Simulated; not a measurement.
# Cr6Os2, PBE: a self-consistent calculation at fixed positions

Program: an electronic-structure code (development build), plane waves with its own PAW datasets. The cell is strained, with displaced atoms. It was generated, and needn't be a real material.

## Input

Lengths are in Å, energies in eV and positions fractional. Keys for the starting density, mixing and convergence are left out.

```yaml
crystal:
  lattice:
    - [4.825331, -0.058272, 0.005829]
    - [-0.058272, 4.906732, -0.078483]
    - [0.005829, -0.078483, 4.799508]
  atoms:
    - { symbol: Cr, position: [0.246517, 0.994286, 0.501935] }
    - { symbol: Cr, position: [0.500974, 0.754583, 0.005588] }
    - { symbol: Cr, position: [0.742121, 0.007524, 0.495967] }
    - { symbol: Cr, position: [0.514122, 0.253485, 0.005081] }
    - { symbol: Cr, position: [0.012242, 0.526903, 0.749149] }
    - { symbol: Cr, position: [0.00292, 0.486512, 0.255122] }
    - { symbol: Os, position: [0.999494, 0.99457, 0.998133] }
    - { symbol: Os, position: [0.483436, 0.485193, 0.501978] }
kpoints:
  mp_grid: { grid: [4, 4, 4], shift: [0.0, 0.0, 0.5] }
magnetization:
  spin_polarized: false
scf:
  occupations: { method: gaussian, width: 0.1804 }
  lower_state_search: "off"
hamiltonian:
  pseudopotentials: { kind: paw }
  xc: pbe
basis:
  ecutwfc: 420
```

## Result

- Free energy: -43033.9361 eV per cell, -5379.2420 eV per atom (its zero depends on the PAW datasets)
- Energy extrapolated to zero smearing: -43033.8276 eV per cell
- Valence electrons: 116
- k-points at the start of the run: 32
- Spin: not polarised

Electrons near each atom are the smooth valence density's integral over a sphere (radii in Å: Cr 1.40, Os 1.40). The spheres may overlap, only waves up to 11 Å⁻¹ are summed, and the values aren't ionic charges.

| Atom | Electrons |
|---|---|
| Cr 1 | 13.57 |
| Cr 2 | 13.51 |
| Cr 3 | 13.53 |
| Cr 4 | 13.54 |
| Cr 5 | 13.59 |
| Cr 6 | 13.55 |
| Os 7 | 14.88 |
| Os 8 | 14.89 |

Long-wave Fourier components of the smooth valence density, as its integral over the cell times exp(-iG·r), in electrons:

| h k l | d, Å | Re | Im |
|---|---|---|---|
| 0 1 0 | 4.904 | 0.33 | 0.10 |
| 1 0 0 | 4.824 | -0.26 | -1.30 |
| 0 0 1 | 4.798 | -0.46 | -0.64 |
| 0 1 -1 | 3.486 | 3.24 | 1.51 |
| 1 -1 0 | 3.481 | -1.75 | -0.12 |
| 1 0 1 | 3.405 | 1.00 | 2.76 |
| 1 0 -1 | 3.399 | -1.05 | 1.42 |
| 1 1 0 | 3.399 | 1.53 | 4.17 |
| 0 1 1 | 3.375 | -2.07 | 1.39 |
| 1 -1 1 | 2.850 | 2.68 | -0.09 |
| 1 1 -1 | 2.801 | 3.18 | -1.82 |
| 1 -1 -1 | 2.785 | -1.57 | -0.55 |
| 1 1 1 | 2.746 | -1.78 | -0.93 |
| 0 2 0 | 2.452 | 29.5 | 1.12 |

This state isn't known to be the ground state.
